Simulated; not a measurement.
# AgMgAs, PBE: a self-consistent calculation at fixed positions

Program: an electronic-structure code (development build), plane waves with its own PAW datasets. The cell is a slab in vacuum. It was generated, and needn't be a real material.

## Input

Lengths are in Å, energies in eV and positions fractional. Keys for the starting density, mixing and convergence are left out.

```yaml
crystal:
  lattice:
    - [4.378507, 0.0, 0.0]
    - [-0.028006, 4.384769, 0.0]
    - [0.0, 0.0, 15.88530737]
  atoms:
    - { symbol: Ag, position: [0.859633, 0.58834, 0.45123445] }
    - { symbol: Mg, position: [0.405359, 0.583807, 0.54876555] }
    - { symbol: As, position: [0.911997, 0.049708, 0.54005295] }
kpoints:
  mp_grid: { grid: [4, 4, 1], shift: [0.0, 0.0, 0.0] }
magnetization:
  spin_polarized: false
scf:
  occupations: { method: fermi_dirac }
hamiltonian:
  pseudopotentials: { kind: paw }
  xc: pbe
basis:
  ecutwfc: 420
```

## Result

- Free energy: -14369.2565 eV per cell, -4789.7522 eV per atom (its zero depends on the PAW datasets)
- Energy extrapolated to zero smearing: -14369.2367 eV per cell
- Valence electrons: 44
- k-points at the start of the run: 10
- Spin: not polarised

Electrons near each atom are the smooth valence density's integral over a sphere (radii in Å: Ag 1.40, Mg 1.40, As 1.40). The spheres may overlap, only waves up to 11 Å⁻¹ are summed, and the values aren't ionic charges.

| Atom | Electrons |
|---|---|
| Ag 1 | 18.07 |
| Mg 2 | 8.77 |
| As 3 | 13.92 |

Long-wave Fourier components of the smooth valence density, as its integral over the cell times exp(-iG·r), in electrons:

| h k l | d, Å | Re | Im |
|---|---|---|---|
| 0 0 1 | 15.885 | -41.5 | 0.99 |
| 0 0 2 | 7.943 | 34.5 | -1.87 |
| 0 0 3 | 5.295 | -24.8 | 2.62 |
| 0 1 0 | 4.385 | -8.23 | 8.40 |
| 1 0 0 | 4.378 | 13.6 | 13.9 |
| 0 1 1 | 4.227 | 9.78 | -3.17 |
| 0 1 -1 | 4.227 | 5.52 | -12.6 |
| 1 0 1 | 4.221 | -9.63 | -15.4 |
| 1 0 -1 | 4.221 | -16.1 | -10.8 |
| 0 0 4 | 3.971 | 14.1 | -3.32 |
| 0 1 2 | 3.839 | -9.89 | -2.20 |
| 0 1 -2 | 3.839 | -2.12 | 15.0 |
| 1 0 2 | 3.834 | 4.97 | 15.2 |
| 1 0 -2 | 3.834 | 16.9 | 6.81 |

This state isn't known to be the ground state.
